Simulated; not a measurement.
# Te5S, r2SCAN: a self-consistent calculation at fixed positions

Program: an electronic-structure code (development build), plane waves with its own PAW datasets. The cell is a crystal's, with a point defect. It was generated, and needn't be a real material.

## Input

Lengths are in Å, energies in eV and positions fractional. Keys for the starting density, mixing and convergence are left out.

```yaml
crystal:
  lattice:
    - [6.631776, 3.837724, -0.036485]
    - [-2.192084, 3.805667, -0.036039]
    - [-0.000296, -0.055467, 5.893448]
  atoms:
    - { symbol: Te, position: [0.350936, 0.699631, 0.336871] }
    - { symbol: Te, position: [0.817233, 0.140618, 0.366672] }
    - { symbol: S, position: [0.003308, 0.68893, 0.678376] }
    - { symbol: Te, position: [0.526993, 0.213957, 0.665983] }
    - { symbol: Te, position: [0.135641, 0.076639, 0.00637] }
    - { symbol: Te, position: [0.625705, 0.639747, 0.010192] }
kpoints:
  mp_grid: { grid: [3, 4, 3], shift: [0.5, 0.5, 0.0] }
magnetization:
  spin_polarized: false
scf:
  occupations: { method: fermi_dirac }
  lower_state_search: "off"
hamiltonian:
  pseudopotentials: { kind: paw }
  xc: r2scan
basis:
  ecutwfc: 500
```

## Result

- Free energy: -35878.7201 eV per cell, -5979.7867 eV per atom (its zero depends on the PAW datasets)
- Energy extrapolated to zero smearing: -35878.6982 eV per cell
- Valence electrons: 86
- k-points at the start of the run: 18
- Spin: not polarised

Electrons near each atom are the smooth valence density's integral over a sphere (radii in Å: Te 1.40, S 1.32). The spheres may overlap, only waves up to 11 Å⁻¹ are summed, and the values aren't ionic charges.

| Atom | Electrons |
|---|---|
| Te 1 | 13.93 |
| Te 2 | 13.88 |
| S 3 | 4.98 |
| Te 4 | 14.02 |
| Te 5 | 13.88 |
| Te 6 | 13.96 |

Long-wave Fourier components of the smooth valence density, as its integral over the cell times exp(-iG·r), in electrons:

| h k l | d, Å | Re | Im |
|---|---|---|---|
| 1 0 0 | 7.662 | -12.2 | 3.25 |
| 0 0 1 | 5.893 | 2.02 | -6.98 |
| 1 0 -1 | 4.692 | 5.83 | 0.07 |
| 1 0 1 | 4.650 | 2.50 | -7.92 |
| 0 1 0 | 4.391 | 8.04 | -2.17 |
| 2 0 0 | 3.831 | 1.75 | -7.04 |
| 1 1 0 | 3.813 | 20.8 | -7.94 |
| 1 -1 0 | 3.807 | 4.31 | 2.42 |
| 0 1 -1 | 3.549 | -9.86 | 8.54 |
| 0 1 1 | 3.494 | 8.20 | 6.21 |
| 1 1 -1 | 3.229 | 3.51 | -9.10 |
| 2 0 -1 | 3.226 | -17.0 | -45.9 |
| 1 -1 1 | 3.212 | 50.9 | -4.18 |
| 2 0 1 | 3.198 | 13.9 | -9.60 |

This state isn't known to be the ground state.
